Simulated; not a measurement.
# O4I2Bi2Ba2, a composed functional: a self-consistent calculation at fixed positions

Program: an electronic-structure code (development build), plane waves with its own PAW datasets. The cell matches entry 1533337 of the Crystallography Open Database, at 1.036 times its volume per atom.

## Input

Lengths are in Å, energies in eV and positions fractional. Keys for the starting density, mixing and convergence are left out.

```yaml
crystal:
  lattice:
    - [3.060328, 7.09401959, 0.0]
    - [3.060328, -7.09401959, 0.0]
    - [0.0, 0.0, -5.88996275]
  atoms:
    - { symbol: O, position: [0.251, 0.251, 0.0] }
    - { symbol: O, position: [0.749, 0.749, 0.5] }
    - { symbol: O, position: [0.749, 0.749, 0.0] }
    - { symbol: O, position: [0.251, 0.251, 0.5] }
    - { symbol: I, position: [0.748, 0.252, 0.75] }
    - { symbol: I, position: [0.252, 0.748, 0.25] }
    - { symbol: Bi, position: [0.0689, 0.9311, 0.75] }
    - { symbol: Bi, position: [0.9311, 0.0689, 0.25] }
    - { symbol: Ba, position: [0.3971, 0.6029, 0.75] }
    - { symbol: Ba, position: [0.6029, 0.3971, 0.25] }
kpoints:
  mp_grid: { grid: [3, 3, 3], shift: [0.5, 0.5, 0.5] }
magnetization:
  spin_polarized: false
scf:
  occupations: { method: fermi_dirac, width: 0.015 }
  lower_state_search: "off"
hamiltonian:
  pseudopotentials: { kind: paw }
  xc: { exchange: r2scan, correlation: pbesol }
basis:
  ecutwfc: 500
```

## Result

- Free energy: -54165.5016 eV per cell, -5416.5502 eV per atom (its zero depends on the PAW datasets)
- Energy extrapolated to zero smearing: -54165.5016 eV per cell
- Valence electrons: 108
- k-points at the start of the run: 8
- Spin: not polarised

Electrons near each atom are the smooth valence density's integral over a sphere (radii in Å: O 0.95, I 1.40, Bi 1.40, Ba 1.40). The spheres may overlap, only waves up to 11 Å⁻¹ are summed, and the values aren't ionic charges.

| Atom | Electrons |
|---|---|
| O 1 | 5.65 |
| O 2 | 5.65 |
| O 3 | 5.65 |
| O 4 | 5.65 |
| I 5 | 15.15 |
| I 6 | 15.15 |
| Bi 7 | 12.55 |
| Bi 8 | 12.55 |
| Ba 9 | 7.40 |
| Ba 10 | 7.40 |

Long-wave Fourier components of the smooth valence density, as the integral over the cell of the density times exp(-iG·r), in electrons:

| h k l | d, Å | Re | Im |
|---|---|---|---|
| 1 -1 0 | 7.094 | 13.7 | 0.00 |
| 0 1 0 | 5.620 | 9.92 | 0.00 |
| 1 0 0 | 5.620 | 9.92 | 0.00 |
| 1 -1 1 | 4.532 | 5.64 | 0.00 |
| 1 -1 -1 | 4.532 | -5.64 | 0.00 |
| 0 1 1 | 4.066 | 10.3 | 0.00 |
| 0 1 -1 | 4.066 | -10.3 | 0.00 |
| 1 0 1 | 4.066 | -10.3 | 0.00 |
| 1 0 -1 | 4.066 | 10.3 | 0.00 |
| 1 -2 0 | 3.742 | 9.23 | 0.00 |
| 2 -1 0 | 3.742 | 9.23 | 0.00 |
| 2 -2 0 | 3.547 | 32.4 | 0.00 |
| 1 -2 1 | 3.159 | 44.2 | 0.00 |
| 1 -2 -1 | 3.159 | -44.2 | 0.00 |

This state isn't known to be the ground state.
